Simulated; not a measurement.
# Bi2Se2, r2SCAN0: a self-consistent calculation at fixed positions

Program: an electronic-structure code (development build), plane waves with its own PAW datasets. The cell matches entry 4342497 of the Crystallography Open Database, at 1.004 times its volume per atom.

## Input

Lengths are in Å, energies in eV and positions fractional. Keys for the starting density, mixing and convergence are left out.

```yaml
crystal:
  lattice:
    - [3.086695, 2.937252, 0.0]
    - [3.086695, -2.937252, 0.0]
    - [1.003028, 0.0, -11.460083]
  atoms:
    - { symbol: Bi, position: [0.8018, 0.8018, 0.3518] }
    - { symbol: Bi, position: [0.1982, 0.1982, 0.6482] }
    - { symbol: Se, position: [0.7311, 0.7311, 0.5971] }
    - { symbol: Se, position: [0.2689, 0.2689, 0.4029] }
kpoints:
  mp_grid: { grid: [3, 3, 1], shift: [0, 0, 0] }
magnetization:
  spin_polarized: false
scf:
  occupations: { method: gaussian, width: 0.0374 }
hamiltonian:
  pseudopotentials: { kind: paw }
  xc: r2scan0
basis:
  ecutwfc: 500
```

## Result

The hybrid ran on the mesh above. Its free energy and density were then corrected to a 4×4×2 mesh, by adding the change that an r2SCAN run showed between the two meshes.

- Free energy: -35771.3145 eV per cell, -8942.8286 eV per atom (its zero depends on the PAW datasets)
- Valence electrons: 62
- k-points at the start of the run: 4
- Spin: not polarised

Electrons near each atom are the smooth valence density's integral over a sphere (radii in Å: Bi 1.40, Se 1.40). The spheres may overlap, only waves up to 11 Å⁻¹ are summed, and the values aren't ionic charges.

| Atom | Electrons |
|---|---|
| Bi 1 | 12.64 |
| Bi 2 | 12.64 |
| Se 3 | 14.94 |
| Se 4 | 14.94 |

Long-wave Fourier components of the smooth valence density, as the integral over the cell of the density times exp(-iG·r), in electrons:

| h k l | d, Å | Re | Im |
|---|---|---|---|
| 0 0 1 | 11.460 | -42.4 | 0.00 |
| 0 0 2 | 5.730 | 2.78 | 0.00 |
| 1 0 0 | 4.248 | 3.59 | 0.00 |
| 0 1 0 | 4.248 | 3.59 | 0.00 |
| 1 0 1 | 4.064 | -0.54 | 0.00 |
| 0 1 1 | 4.064 | -0.54 | 0.00 |
| 1 0 -1 | 3.907 | -2.05 | 0.00 |
| 0 1 -1 | 3.907 | -2.05 | 0.00 |
| 0 0 3 | 3.820 | 24.7 | 0.00 |
| 1 0 2 | 3.515 | 3.06 | 0.00 |
| 0 1 2 | 3.515 | 3.06 | 0.00 |
| 1 0 -2 | 3.318 | -8.34 | 0.00 |
| 0 1 -2 | 3.318 | -8.34 | 0.00 |
| 1 1 0 | 3.075 | -34.2 | 0.00 |

This state isn't known to be the ground state.
